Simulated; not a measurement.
# SeHo, r2SCAN: a self-consistent calculation at fixed positions

Program: an electronic-structure code (development build), plane waves with its own PAW datasets. The cell matches entry 1538304 of the Crystallography Open Database, at 0.970 times its volume per atom.

## Input

Lengths are in Å, energies in eV and positions fractional. Keys for the starting density, mixing and convergence are left out.

```yaml
crystal:
  lattice:
    - [0.0, 2.804799, 2.804799]
    - [2.804799, 0.0, 2.804799]
    - [2.804799, 2.804799, 0.0]
  atoms:
    - { symbol: Se, position: [0.5, 0.5, 0.5] }
    - { symbol: Ho, position: [0.0, 0.0, 0.0] }
kpoints:
  mp_grid: { grid: [6, 6, 6], shift: [0.0, 0.0, 0.0] }
magnetization:
  spin_polarized: false
scf:
  occupations: { method: fermi_dirac }
  lower_state_search: standard
hamiltonian:
  pseudopotentials: { kind: paw }
  xc: r2scan
basis:
  ecutwfc: 500
```

## Result

- Free energy: -16810.4811 eV per cell, -8405.2405 eV per atom (its zero depends on the PAW datasets)
- Energy extrapolated to zero smearing: -16810.2964 eV per cell
- Valence electrons: 37
- k-points at the start of the run: 112 (the crystal's symmetry wasn't imposed)
- Spin: not polarised

Electrons near each atom are the smooth valence density's integral over a sphere (radii in Å: Se 1.40, Ho 1.40). The spheres may overlap, only waves up to 11 Å⁻¹ are summed, and the values aren't ionic charges.

| Atom | Electrons |
|---|---|
| Se 1 | 15.34 |
| Ho 2 | 19.06 |

Long-wave Fourier components of the smooth valence density, as its integral over the cell times exp(-iG·r), in electrons:

| h k l | d, Å | Re | Im |
|---|---|---|---|
| 0 0 1 | 3.239 | 2.79 | 0.00 |
| 0 1 0 | 3.239 | 2.79 | 0.00 |
| 1 0 0 | 3.239 | 2.79 | 0.00 |
| 1 1 1 | 3.239 | 2.79 | 0.00 |
| 0 1 1 | 2.805 | 23.4 | 0.00 |
| 1 0 1 | 2.805 | 23.4 | 0.00 |
| 1 1 0 | 2.805 | 23.4 | 0.00 |
| 0 1 -1 | 1.983 | 17.0 | 0.00 |
| 1 0 -1 | 1.983 | 17.0 | 0.00 |
| 1 1 2 | 1.983 | 17.0 | 0.00 |
| 1 2 1 | 1.983 | 17.0 | 0.00 |
| 1 -1 0 | 1.983 | 17.0 | 0.00 |
| 2 1 1 | 1.983 | 17.0 | 0.00 |
| 0 1 2 | 1.691 | 1.05 | 0.00 |

This state isn't known to be the ground state.
